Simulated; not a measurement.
# SnGa2N2H4, Hartree-Fock: a self-consistent calculation at fixed positions

Program: an electronic-structure code (development build), plane waves with its own PAW datasets. The cell is a known structure type with other elements put in, at an estimated volume. It was generated, and needn't be a real material.

## Input

Lengths are in Å, energies in eV and positions fractional. Keys for the starting density, mixing and convergence are left out.

```yaml
crystal:
  lattice:
    - [0.0, 3.424838, 0.0]
    - [5.636373, -1.712419, 0.0]
    - [1.439163, 0.0, -5.11555]
  atoms:
    - { symbol: Sn, position: [0.0, 0.0, 0.0] }
    - { symbol: Ga, position: [0.8812, 0.7624, 0.7537] }
    - { symbol: Ga, position: [0.1188, 0.2376, 0.2463] }
    - { symbol: "N", position: [0.6067, 0.2134, 0.7706] }
    - { symbol: "N", position: [0.3933, 0.7866, 0.2294] }
    - { symbol: H, position: [0.61, 0.22, 0.566] }
    - { symbol: H, position: [0.39, 0.78, 0.434] }
    - { symbol: H, position: [0.701, 0.402, 0.7762] }
    - { symbol: H, position: [0.299, 0.598, 0.2238] }
kpoints:
  mp_grid: { grid: [4, 2, 2], shift: [0, 0, 0] }
magnetization:
  spin_polarized: false
scf:
  occupations: { method: cold, width: 0.1734 }
hamiltonian:
  pseudopotentials: { kind: paw }
  xc: hf
basis:
  ecutwfc: 420
```

## Result

The hybrid ran on the mesh above. Its free energy and density were then corrected to a 6×4×4 mesh, by adding the change that a PBE run showed between the two meshes.

- Free energy: -14258.1816 eV per cell, -1584.2424 eV per atom (its zero depends on the PAW datasets)
- Valence electrons: 54
- k-points at the start of the run: 12
- Spin: not polarised

Electrons near each atom are the smooth valence density's integral over a sphere (radii in Å: Sn 1.40, Ga 1.40, N 1.02, H 0.66). The spheres may overlap, only waves up to 11 Å⁻¹ are summed, and the values aren't ionic charges.

| Atom | Electrons |
|---|---|
| Sn 1 | 12.97 |
| Ga 2 | 12.17 |
| Ga 3 | 12.17 |
| N 4 | 5.27 |
| N 5 | 5.27 |
| H 6 | 0.89 |
| H 7 | 0.89 |
| H 8 | 0.91 |
| H 9 | 0.91 |

Long-wave Fourier components of the smooth valence density, as its integral over the cell times exp(-iG·r), in electrons:

| h k l | d, Å | Re | Im |
|---|---|---|---|
| 0 1 0 | 5.426 | 14.2 | 0.00 |
| 0 0 1 | 5.116 | 11.7 | 0.00 |
| 0 1 1 | 4.357 | -1.11 | 0.00 |
| 0 1 -1 | 3.302 | 19.4 | 0.00 |
| 1 0 0 | 3.266 | 15.5 | 0.00 |
| 1 -1 0 | 3.266 | 15.4 | 0.00 |
| 1 0 1 | 2.861 | -9.09 | 0.00 |
| 1 -1 -1 | 2.861 | -9.02 | 0.00 |
| 0 2 1 | 2.721 | 6.42 | 0.00 |
| 0 2 0 | 2.713 | -16.0 | 0.00 |
| 1 0 -1 | 2.656 | 24.2 | 0.00 |
| 1 -1 1 | 2.656 | 24.3 | 0.00 |
| 0 1 2 | 2.601 | 5.40 | 0.00 |
| 0 0 2 | 2.558 | -15.8 | 0.00 |

This state isn't known to be the ground state.
